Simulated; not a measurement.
# B2Al2La, a composed functional with spin-orbit coupling: a self-consistent calculation at fixed positions

Program: an electronic-structure code (development build), plane waves with its own PAW datasets. The cell is a known structure type with other elements put in, at an estimated volume. It was generated, and needn't be a real material.

## Input

Lengths are in Å, energies in eV and positions fractional. Keys for the starting density, mixing and convergence are left out.

```yaml
crystal:
  lattice:
    - [1.953402, 3.383391, 0.0]
    - [-1.953402, 3.383391, 0.0]
    - [0.0, 0.0, 6.376174]
  atoms:
    - { symbol: B, position: [0.3333, 0.3334, 0.27192] }
    - { symbol: B, position: [0.6667, 0.6666, 0.72808] }
    - { symbol: Al, position: [0.3333, 0.3334, 0.6387] }
    - { symbol: Al, position: [0.6667, 0.6666, 0.3613] }
    - { symbol: La, position: [0.0, 0.0, 0.0] }
kpoints:
  mp_grid: { grid: [3, 3, 2], shift: [0, 0, 0] }
magnetization:
  noncollinear: true
  spin_orbit: true
scf:
  occupations: { method: fermi_dirac, width: 0.1443 }
hamiltonian:
  pseudopotentials: { kind: paw_fr }
  xc:
    exchange: pbe
    correlation: pbe
    exx: { coeff: 0.39, omega: 0.206 }
basis:
  ecutwfc: 420
```

## Result

The hybrid ran on the mesh above. Its free energy and density were then corrected to a 5×5×3 mesh, by adding the change that a PBE run showed between the two meshes.

- Free energy: -7640.6372 eV per cell, -1528.1274 eV per atom (its zero depends on the PAW datasets)
- Valence electrons: 23
- k-points at the start of the run: 8
- Spin: spinor wavefunctions, with every site's spin moment under 0.01 μB

Electrons near each atom are the smooth valence density's integral over a sphere (radii in Å: B 1.15, Al 1.40, La 1.40). The spheres may overlap, only waves up to 11 Å⁻¹ are summed, and the values aren't ionic charges.

| Atom | Electrons |
|---|---|
| B 1 | 2.69 |
| B 2 | 2.69 |
| Al 3 | 2.24 |
| Al 4 | 2.24 |
| La 5 | 8.24 |

Long-wave Fourier components of the smooth valence density, as its integral over the cell times exp(-iG·r), in electrons:

| h k l | d, Å | Re | Im |
|---|---|---|---|
| 0 0 1 | 6.376 | 5.13 | 0.00 |
| 0 1 0 | 3.383 | 2.29 | 0.00 |
| 1 1 0 | 3.383 | 2.29 | 0.00 |
| 1 0 0 | 3.383 | 2.29 | 0.00 |
| 0 0 2 | 3.188 | 1.11 | 0.00 |
| 0 1 1 | 2.989 | 2.62 | 0.00 |
| 0 1 -1 | 2.989 | 6.25 | 0.00 |
| 1 1 1 | 2.989 | 6.25 | 0.00 |
| 1 1 -1 | 2.989 | 2.62 | 0.00 |
| 1 0 1 | 2.989 | 2.62 | 0.00 |
| 1 0 -1 | 2.989 | 6.25 | 0.00 |
| 0 1 2 | 2.320 | 3.35 | 0.00 |
| 0 1 -2 | 2.320 | 2.81 | 0.00 |
| 1 0 2 | 2.320 | 3.35 | 0.00 |

This state isn't known to be the ground state.
